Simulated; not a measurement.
# Ru8Gd4, r2SCAN: a self-consistent calculation at fixed positions

Program: an electronic-structure code (development build), plane waves with its own PAW datasets. The cell is a known structure type with other elements put in, at an estimated volume. It was generated, and needn't be a real material.

## Input

Lengths are in Å, energies in eV and positions fractional. Keys for the starting density, mixing and convergence are left out.

```yaml
crystal:
  lattice:
    - [5.310918, 0.0, 0.0]
    - [-2.655459, 4.599391, 0.0]
    - [0.0, 0.0, 8.824571]
  atoms:
    - { symbol: Ru, position: [0.0, 0.0, 0.0] }
    - { symbol: Ru, position: [0.0, 0.0, 0.5] }
    - { symbol: Ru, position: [0.833, 0.666, 0.25] }
    - { symbol: Ru, position: [0.167, 0.833, 0.75] }
    - { symbol: Ru, position: [0.334, 0.167, 0.25] }
    - { symbol: Ru, position: [0.167, 0.334, 0.75] }
    - { symbol: Ru, position: [0.833, 0.167, 0.25] }
    - { symbol: Ru, position: [0.666, 0.833, 0.75] }
    - { symbol: Gd, position: [0.3333, 0.6667, 0.063] }
    - { symbol: Gd, position: [0.6666, 0.3333, 0.563] }
    - { symbol: Gd, position: [0.3333, 0.6667, 0.437] }
    - { symbol: Gd, position: [0.6667, 0.3334, 0.937] }
kpoints:
  mp_grid: { grid: [4, 4, 2], shift: [0.0, 0.0, 0.0] }
magnetization:
  spin_polarized: false
scf:
  occupations: { method: cold, width: 0.0138 }
hamiltonian:
  pseudopotentials: { kind: paw }
  xc: r2scan
basis:
  ecutwfc: 500
```

## Result

- Free energy: -84480.3059 eV per cell, -7040.0255 eV per atom (its zero depends on the PAW datasets)
- Energy extrapolated to zero smearing: -84480.3053 eV per cell
- Valence electrons: 200
- k-points at the start of the run: 14
- Spin: not polarised

Electrons near each atom are the smooth valence density's integral over a sphere (radii in Å: Ru 1.40, Gd 1.40). The spheres may overlap, only waves up to 11 Å⁻¹ are summed, and the values aren't ionic charges.

| Atom | Electrons |
|---|---|
| Ru 1 | 15.24 |
| Ru 2 | 15.24 |
| Ru 3 | 15.26 |
| Ru 4 | 15.26 |
| Ru 5 | 15.26 |
| Ru 6 | 15.26 |
| Ru 7 | 15.26 |
| Ru 8 | 15.26 |
| Gd 9 | 15.96 |
| Gd 10 | 15.96 |
| Gd 11 | 15.96 |
| Gd 12 | 15.96 |

Long-wave Fourier components of the smooth valence density, as its integral over the cell times exp(-iG·r), in electrons:

| h k l | d, Å | Re | Im |
|---|---|---|---|
| 1 0 0 | 4.599 | 10.3 | 0.00 |
| 0 1 0 | 4.599 | 10.3 | 0.00 |
| 1 -1 0 | 4.599 | 10.3 | -0.01 |
| 0 0 2 | 4.412 | -11.8 | 0.00 |
| 1 0 1 | 4.079 | 3.49 | 0.00 |
| 1 0 -1 | 4.079 | -3.48 | 0.01 |
| 0 1 1 | 4.079 | -3.49 | 0.00 |
| 0 1 -1 | 4.079 | 3.48 | 0.01 |
| 1 -1 1 | 4.079 | -3.49 | 0.01 |
| 1 -1 -1 | 4.079 | 3.49 | -0.01 |
| 1 0 2 | 3.184 | -5.07 | 0.00 |
| 1 0 -2 | 3.184 | -5.06 | -0.01 |
| 0 1 2 | 3.184 | -5.07 | 0.00 |
| 0 1 -2 | 3.184 | -5.06 | 0.01 |

This state isn't known to be the ground state.
